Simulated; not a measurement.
# Ca4Ge2H2, revPBE0: a self-consistent calculation at fixed positions

Program: an electronic-structure code (development build), plane waves with its own PAW datasets. The cell is a known structure type with other elements put in, then strained and with its atoms displaced. It was generated, and needn't be a real material.

## Input

Lengths are in Å, energies in eV and positions fractional. Keys for the starting density, mixing and convergence are left out.

```yaml
crystal:
  lattice:
    - [4.228321, 0.061757, -0.044411]
    - [0.061757, 4.104196, -0.082454]
    - [-0.086164, -0.159974, 7.971574]
  atoms:
    - { symbol: Ca, position: [0.302404, 0.255374, 0.169407] }
    - { symbol: Ca, position: [0.779818, 0.706008, 0.834908] }
    - { symbol: Ca, position: [0.799716, 0.188638, 0.520437] }
    - { symbol: Ca, position: [0.196286, 0.758368, 0.503391] }
    - { symbol: Ge, position: [0.238318, 0.205552, 0.657758] }
    - { symbol: Ge, position: [0.772496, 0.728103, 0.375328] }
    - { symbol: H, position: [0.735086, 0.262492, 0.019087] }
    - { symbol: H, position: [0.279079, 0.749883, 0.002406] }
kpoints:
  mp_grid: { grid: [3, 3, 1], shift: [0, 0, 0] }
magnetization:
  spin_polarized: false
scf:
  occupations: { method: fermi_dirac }
hamiltonian:
  pseudopotentials: { kind: paw }
  xc: revpbe0
basis:
  ecutwfc: 420
```

## Result

The hybrid ran on the mesh above. Its free energy and density were then corrected to a 4×5×3 mesh, by adding the change that a revPBE run showed between the two meshes.

- Free energy: -15900.3672 eV per cell, -1987.5459 eV per atom (its zero depends on the PAW datasets)
- Valence electrons: 70
- k-points at the start of the run: 5
- Spin: not polarised

Electrons near each atom are the smooth valence density's integral over a sphere (radii in Å: Ca 1.40, Ge 1.40, H 0.66). The spheres may overlap, only waves up to 11 Å⁻¹ are summed, and the values aren't ionic charges.

| Atom | Electrons |
|---|---|
| Ca 1 | 8.38 |
| Ca 2 | 8.40 |
| Ca 3 | 9.70 |
| Ca 4 | 9.78 |
| Ge 5 | 13.64 |
| Ge 6 | 13.75 |
| H 7 | 0.64 |
| H 8 | 0.64 |

Long-wave Fourier components of the smooth valence density, as its integral over the cell times exp(-iG·r), in electrons:

| h k l | d, Å | Re | Im |
|---|---|---|---|
| 0 0 1 | 7.965 | -23.7 | 2.84 |
| 1 0 0 | 4.226 | 5.95 | 0.26 |
| 0 1 0 | 4.100 | 2.50 | 0.61 |
| 0 0 2 | 3.983 | 4.23 | -1.23 |
| 1 0 -1 | 3.765 | -11.7 | -4.26 |
| 0 1 -1 | 3.706 | -10.3 | -4.97 |
| 1 0 1 | 3.702 | -1.30 | 1.39 |
| 0 1 1 | 3.588 | 1.29 | 0.18 |
| 1 1 0 | 2.986 | -16.9 | 0.03 |
| 1 0 -2 | 2.929 | 29.5 | 1.28 |
| 0 1 -2 | 2.915 | 30.3 | 10.1 |
| 1 -1 0 | 2.901 | 17.5 | -7.12 |
| 1 0 2 | 2.869 | -22.6 | 6.43 |
| 1 1 -1 | 2.837 | -7.32 | 0.65 |

This state isn't known to be the ground state.
